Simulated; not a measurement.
# PbF6K2, r2SCAN: a self-consistent calculation at fixed positions

Program: an electronic-structure code (development build), plane waves with its own PAW datasets. The cell is a known structure type with other elements put in, at an estimated volume. It was generated, and needn't be a real material.

## Input

Lengths are in Å, energies in eV and positions fractional. Keys for the starting density, mixing and convergence are left out.

```yaml
crystal:
  lattice:
    - [3.029544, 5.247319, 0.0]
    - [-3.029544, 5.247319, 0.0]
    - [0.0, 0.0, 4.770042]
  atoms:
    - { symbol: Pb, position: [0.0, 0.0, 0.0] }
    - { symbol: F, position: [0.3151, 0.8425, 0.2231] }
    - { symbol: F, position: [0.8424, 0.3151, 0.2231] }
    - { symbol: F, position: [0.8425, 0.8424, 0.2231] }
    - { symbol: F, position: [0.1576, 0.1575, 0.7769] }
    - { symbol: F, position: [0.1575, 0.6849, 0.7769] }
    - { symbol: F, position: [0.6849, 0.1576, 0.7769] }
    - { symbol: K, position: [0.3333, 0.3334, 0.2971] }
    - { symbol: K, position: [0.6667, 0.6666, 0.7029] }
kpoints:
  mp_grid: { grid: [4, 4, 4], shift: [0.0, 0.0, 0.0] }
magnetization:
  spin_polarized: false
scf:
  occupations: { method: fermi_dirac }
  lower_state_search: "off"
hamiltonian:
  pseudopotentials: { kind: paw }
  xc: r2scan
basis:
  ecutwfc: 500
```

## Result

- Free energy: -19869.6548 eV per cell, -2207.7394 eV per atom (its zero depends on the PAW datasets)
- Energy extrapolated to zero smearing: -19869.6548 eV per cell
- Valence electrons: 74
- k-points at the start of the run: 24
- Spin: not polarised

Electrons near each atom are the smooth valence density's integral over a sphere (radii in Å: Pb 1.40, F 0.96, K 1.40). The spheres may overlap, only waves up to 11 Å⁻¹ are summed, and the values aren't ionic charges.

| Atom | Electrons |
|---|---|
| Pb 1 | 12.87 |
| F 2 | 6.77 |
| F 3 | 6.77 |
| F 4 | 6.77 |
| F 5 | 6.77 |
| F 6 | 6.77 |
| F 7 | 6.77 |
| K 8 | 7.78 |
| K 9 | 7.78 |

Long-wave Fourier components of the smooth valence density, as its integral over the cell times exp(-iG·r), in electrons:

| h k l | d, Å | Re | Im |
|---|---|---|---|
| 0 1 0 | 5.247 | 12.9 | 0.00 |
| 1 0 0 | 5.247 | 12.9 | 0.00 |
| 1 1 0 | 5.247 | 12.9 | 0.00 |
| 0 0 1 | 4.770 | 12.8 | 0.00 |
| 0 1 1 | 3.530 | 10.9 | 0.00 |
| 0 1 -1 | 3.530 | 12.2 | 0.00 |
| 1 0 1 | 3.530 | 10.9 | 0.00 |
| 1 0 -1 | 3.530 | 12.2 | 0.00 |
| 1 1 1 | 3.530 | 12.2 | 0.00 |
| 1 1 -1 | 3.530 | 10.9 | 0.00 |
| 1 -1 0 | 3.030 | 6.84 | -0.01 |
| 1 2 0 | 3.030 | 6.84 | -0.01 |
| 2 1 0 | 3.030 | 6.84 | 0.01 |
| 0 2 0 | 2.624 | -13.0 | 0.00 |

This state isn't known to be the ground state.
